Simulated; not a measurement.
# Au3CsGa, PBE0: a self-consistent calculation at fixed positions

Program: an electronic-structure code (development build), plane waves with its own PAW datasets. The cell is a known structure type with other elements put in, at an estimated volume. It was generated, and needn't be a real material.

## Input

Lengths are in Å, energies in eV and positions fractional. Keys for the starting density, mixing and convergence are left out.

```yaml
crystal:
  lattice:
    - [3.554787, 2.052354, 3.00827]
    - [-3.554787, 2.052354, 3.00827]
    - [0.0, -4.104716, 3.00827]
  atoms:
    - { symbol: Au, position: [0.50693, 0.99874, 0.50693] }
    - { symbol: Au, position: [0.50693, 0.50693, 0.99874] }
    - { symbol: Au, position: [0.99874, 0.50693, 0.50693] }
    - { symbol: Cs, position: [0.01, 0.01, 0.01] }
    - { symbol: Ga, position: [0.53943, 0.53943, 0.53943] }
kpoints:
  mp_grid: { grid: [2, 2, 2], shift: [0, 0, 0] }
magnetization:
  spin_polarized: false
scf:
  occupations: { method: fermi_dirac, width: 0.0387 }
hamiltonian:
  pseudopotentials: { kind: paw }
  xc: pbe0
basis:
  ecutwfc: 420
```

## Result

The hybrid ran on the mesh above. Its free energy and density were then corrected to a 4×4×4 mesh, by adding the change that a PBE run showed between the two meshes.

- Free energy: -48906.2181 eV per cell, -9781.2436 eV per atom (its zero depends on the PAW datasets)
- Valence electrons: 79
- k-points at the start of the run: 4
- Spin: not polarised

Electrons near each atom are the smooth valence density's integral over a sphere (radii in Å: Au 1.40, Cs 1.40, Ga 1.40). The spheres may overlap, only waves up to 11 Å⁻¹ are summed, and the values aren't ionic charges.

| Atom | Electrons |
|---|---|
| Au 1 | 17.84 |
| Au 2 | 17.84 |
| Au 3 | 17.84 |
| Cs 4 | 6.71 |
| Ga 5 | 12.50 |

Long-wave Fourier components of the smooth valence density, as its integral over the cell times exp(-iG·r), in electrons:

| h k l | d, Å | Re | Im |
|---|---|---|---|
| 1 0 0 | 5.086 | -20.8 | 3.91 |
| 0 1 0 | 5.086 | -20.8 | 3.91 |
| 0 0 1 | 5.086 | -20.8 | 3.91 |
| 1 0 1 | 3.640 | -0.80 | -5.56 |
| 1 1 0 | 3.640 | -0.80 | -5.56 |
| 0 1 1 | 3.640 | -0.80 | -5.56 |
| 1 -1 0 | 3.555 | 0.44 | 0.00 |
| 0 1 -1 | 3.555 | 0.44 | 0.00 |
| 1 0 -1 | 3.555 | 0.44 | 0.00 |
| 1 1 1 | 3.008 | 31.5 | 2.93 |
| 1 -1 1 | 2.914 | 28.5 | 1.15 |
| 1 1 -1 | 2.914 | 28.5 | 1.15 |
| 1 -1 -1 | 2.914 | 28.5 | -1.15 |
| 2 0 0 | 2.543 | 38.8 | -5.65 |

This state isn't known to be the ground state.
